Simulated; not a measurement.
# Sr2Hf2F12, a composed functional: a self-consistent calculation at fixed positions

Program: an electronic-structure code (development build), plane waves with its own PAW datasets. The cell is a known structure type with other elements put in, at an estimated volume. It was generated, and needn't be a real material.

## Input

Lengths are in Å, energies in eV and positions fractional. Keys for the starting density, mixing and convergence are left out.

```yaml
crystal:
  lattice:
    - [5.244852, 0.0, 0.0]
    - [0.0, 5.244852, 0.0]
    - [0.0, 0.0, 7.674289]
  atoms:
    - { symbol: Sr, position: [0.0, 0.0, 0.5] }
    - { symbol: Sr, position: [0.0, 0.0, 0.0] }
    - { symbol: Hf, position: [0.5, 0.5, 0.75] }
    - { symbol: Hf, position: [0.5, 0.5, 0.25] }
    - { symbol: F, position: [0.2103, 0.255, 0.3184] }
    - { symbol: F, position: [0.745, 0.2103, 0.8184] }
    - { symbol: F, position: [0.7897, 0.745, 0.3184] }
    - { symbol: F, position: [0.255, 0.7897, 0.8184] }
    - { symbol: F, position: [0.7897, 0.745, 0.6816] }
    - { symbol: F, position: [0.255, 0.7897, 0.1816] }
    - { symbol: F, position: [0.2103, 0.255, 0.6816] }
    - { symbol: F, position: [0.745, 0.2103, 0.1816] }
    - { symbol: F, position: [0.344, 0.6769, 0.5] }
    - { symbol: F, position: [0.3231, 0.344, 0.0] }
    - { symbol: F, position: [0.656, 0.3231, 0.5] }
    - { symbol: F, position: [0.6769, 0.656, 0.0] }
kpoints:
  mp_grid: { grid: [4, 4, 3], shift: [0.0, 0.0, 0.0] }
magnetization:
  spin_polarized: false
scf:
  occupations: { method: fermi_dirac, width: 0.015 }
  lower_state_search: "off"
hamiltonian:
  pseudopotentials: { kind: paw }
  xc: { exchange: r2scan, correlation: pbe }
basis:
  ecutwfc: 500
```

## Result

- Free energy: -48319.2506 eV per cell, -3019.9532 eV per atom (its zero depends on the PAW datasets)
- Energy extrapolated to zero smearing: -48319.2506 eV per cell
- Valence electrons: 156
- k-points at the start of the run: 12
- Spin: not polarised

Electrons near each atom are the smooth valence density's integral over a sphere (radii in Å: Sr 1.40, Hf 1.40, F 0.96). The spheres may overlap, only waves up to 11 Å⁻¹ are summed, and the values aren't ionic charges.

| Atom | Electrons |
|---|---|
| Sr 1 | 8.24 |
| Sr 2 | 8.24 |
| Hf 3 | 23.92 |
| Hf 4 | 23.92 |
| F 5 | 6.81 |
| F 6 | 6.81 |
| F 7 | 6.81 |
| F 8 | 6.81 |
| F 9 | 6.81 |
| F 10 | 6.81 |
| F 11 | 6.81 |
| F 12 | 6.81 |
| F 13 | 6.78 |
| F 14 | 6.78 |
| F 15 | 6.78 |
| F 16 | 6.78 |

Long-wave Fourier components of the smooth valence density, as its integral over the cell times exp(-iG·r), in electrons:

| h k l | d, Å | Re | Im |
|---|---|---|---|
| 0 1 0 | 5.245 | -36.6 | 0.00 |
| 1 0 0 | 5.245 | -36.6 | 0.00 |
| 0 1 1 | 4.330 | 1.53 | 0.00 |
| 0 1 -1 | 4.330 | 1.53 | 0.00 |
| 1 0 1 | 4.330 | -1.53 | 0.00 |
| 1 0 -1 | 4.330 | -1.53 | 0.00 |
| 0 0 2 | 3.837 | -34.7 | 0.00 |
| 1 1 0 | 3.709 | 55.7 | 0.00 |
| 1 -1 0 | 3.709 | 55.7 | 0.00 |
| 1 1 1 | 3.339 | 1.57 | 0.00 |
| 1 1 -1 | 3.339 | 1.57 | 0.00 |
| 1 -1 1 | 3.339 | -1.57 | 0.00 |
| 1 -1 -1 | 3.339 | -1.57 | 0.00 |
| 0 1 2 | 3.097 | 30.5 | 0.00 |

This state isn't known to be the ground state.
